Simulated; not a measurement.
# Ba3Bi3Na3, r2SCAN: a self-consistent calculation at fixed positions

Program: an electronic-structure code (development build), plane waves with its own PAW datasets. The cell is a slab in vacuum. It was generated, and needn't be a real material.

## Input

Lengths are in Å, energies in eV and positions fractional. Keys for the starting density, mixing and convergence are left out.

```yaml
crystal:
  lattice:
    - [8.762421, 0.0, 0.0]
    - [4.253339, -7.43677, 0.0]
    - [0.0, 0.0, 20.38728712]
  atoms:
    - { symbol: Ba, position: [0.608868, 0.392604, 0.43974219] }
    - { symbol: Ba, position: [0.004917, 0.607276, 0.43016202] }
    - { symbol: Ba, position: [0.426567, 0.064414, 0.42713514] }
    - { symbol: Bi, position: [0.953323, 0.039938, 0.41692649] }
    - { symbol: Na, position: [0.999372, 0.222569, 0.56773716] }
    - { symbol: Na, position: [0.712886, 0.016771, 0.58307351] }
    - { symbol: Na, position: [0.237481, 0.78279, 0.55061387] }
    - { symbol: Bi, position: [0.715583, 0.625626, 0.55407863] }
    - { symbol: Bi, position: [0.383395, 0.282424, 0.56177763] }
kpoints:
  mp_grid: { grid: [3, 3, 1], shift: [0.5, 0.0, 0.0] }
magnetization:
  spin_polarized: false
scf:
  occupations: { method: fermi_dirac }
  lower_state_search: "off"
hamiltonian:
  pseudopotentials: { kind: paw }
  xc: r2scan
efield:
  axis: 3
  dipole_correction: true
basis:
  ecutwfc: 500
```

## Result

- Free energy: -59594.3369 eV per cell, -6621.5930 eV per atom (its zero depends on the PAW datasets)
- Energy extrapolated to zero smearing: -59594.2986 eV per cell
- Valence electrons: 102
- k-points at the start of the run: 5
- Spin: not polarised

Electrons near each atom are the smooth valence density's integral over a sphere (radii in Å: Ba 1.40, Bi 1.40, Na 1.40). The spheres may overlap, only waves up to 11 Å⁻¹ are summed, and the values aren't ionic charges.

| Atom | Electrons |
|---|---|
| Ba 1 | 7.40 |
| Ba 2 | 7.32 |
| Ba 3 | 7.34 |
| Bi 4 | 12.91 |
| Na 5 | 8.19 |
| Na 6 | 8.28 |
| Na 7 | 8.14 |
| Bi 8 | 12.87 |
| Bi 9 | 12.94 |

Long-wave Fourier components of the smooth valence density, as the integral over the cell of the density times exp(-iG·r), in electrons:

| h k l | d, Å | Re | Im |
|---|---|---|---|
| 0 0 1 | 20.387 | -91.3 | 2.16 |
| 0 0 2 | 10.194 | 63.1 | -5.80 |
| 1 0 0 | 7.606 | 1.56 | 9.26 |
| 1 1 0 | 7.493 | 1.97 | 4.56 |
| 0 1 0 | 7.437 | 7.01 | -11.1 |
| 1 0 1 | 7.126 | -0.95 | -14.7 |
| 1 0 -1 | 7.126 | -0.48 | -1.13 |
| 1 1 1 | 7.033 | -0.40 | -9.72 |
| 1 1 -1 | 7.033 | -2.71 | 2.90 |
| 0 1 1 | 6.987 | -4.71 | 5.30 |
| 0 1 -1 | 6.987 | -5.32 | 13.6 |
| 0 0 3 | 6.796 | -26.7 | 10.9 |
| 1 0 2 | 6.096 | -1.20 | 15.4 |
| 1 0 -2 | 6.096 | -1.61 | -6.75 |

This state isn't known to be the ground state.
